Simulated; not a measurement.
# KMnF3, a composed functional: a self-consistent calculation at fixed positions

Program: an electronic-structure code (development build), plane waves with its own PAW datasets. The cell is a known structure type with other elements put in, then strained and with its atoms displaced. It was generated, and needn't be a real material.

## Input

Lengths are in Å, energies in eV and positions fractional. Keys for the starting density, mixing and convergence are left out.

```yaml
crystal:
  lattice:
    - [3.925443, 0.000693, -0.014867]
    - [0.000693, 3.95148, 0.031825]
    - [-0.014867, 0.031825, 3.966282]
  atoms:
    - { symbol: K, position: [0.424915, 0.523277, 0.497567] }
    - { symbol: Mn, position: [0.963069, 0.976498, 0.99254], spin: 4.5 }
    - { symbol: F, position: [0.52435, 0.038681, 0.079297] }
    - { symbol: F, position: [0.003498, 0.526149, 0.003951] }
    - { symbol: F, position: [0.025643, 0.983747, 0.538882] }
kpoints:
  mp_grid: { grid: [3, 3, 3], shift: [0, 0, 0] }
magnetization:
  spin_polarized: true
scf:
  occupations: { method: gaussian, width: 0.0214 }
hamiltonian:
  pseudopotentials: { kind: paw }
  xc:
    exchange: hjs_pbesol
    correlation: pbesol
    exx: { coeff: 0.175, omega: 0.185 }
basis:
  ecutwfc: 420
```

## Result

The hybrid ran on the mesh above. Its free energy and density were then corrected to a 5×5×5 mesh, by adding the change that a PBEsol run showed between the two meshes.

- Free energy: -7805.1242 eV per cell, -1561.0248 eV per atom (its zero depends on the PAW datasets)
- Valence electrons: 45
- k-points at the start of the run: 14
- Spin: collinear
- Total spin moment of the cell: about 5.0 μB

Electrons near each atom are the smooth valence density's integral over a sphere (radii in Å: K 1.40, Mn 1.40, F 0.96). The spheres may overlap, only waves up to 11 Å⁻¹ are summed, and the values aren't ionic charges. The spin moments are the program's own, from other spheres that don't overlap.

| Atom | Electrons | Spin moment, μB |
|---|---|---|
| K 1 | 7.92 | 0.00 |
| Mn 2 | 15.59 | 3.74 |
| F 3 | 6.83 | 0.10 |
| F 4 | 6.84 | 0.10 |
| F 5 | 6.83 | 0.09 |

Long-wave Fourier components of the smooth valence density, as its integral over the cell times exp(-iG·r), in electrons:

| h k l | d, Å | Re | Im |
|---|---|---|---|
| 0 0 1 | 3.966 | 11.2 | -1.17 |
| 0 1 0 | 3.951 | 11.6 | 2.79 |
| 1 0 0 | 3.925 | 12.1 | -0.32 |
| 0 1 1 | 2.822 | 7.95 | -0.54 |
| 1 0 -1 | 2.800 | 9.04 | 1.68 |
| 1 1 0 | 2.785 | 8.88 | 7.92 |
| 1 -1 0 | 2.784 | 8.31 | 0.94 |
| 1 0 1 | 2.779 | 9.91 | 10.0 |
| 0 1 -1 | 2.777 | 9.39 | 0.52 |
| 1 -1 -1 | 2.297 | -7.38 | -5.02 |
| 1 1 1 | 2.286 | -7.33 | 8.28 |
| 1 1 -1 | 2.273 | -8.88 | 1.13 |
| 1 -1 1 | 2.261 | -7.08 | 2.47 |
| 0 0 2 | 1.983 | 20.1 | -4.61 |

This state isn't known to be the ground state.
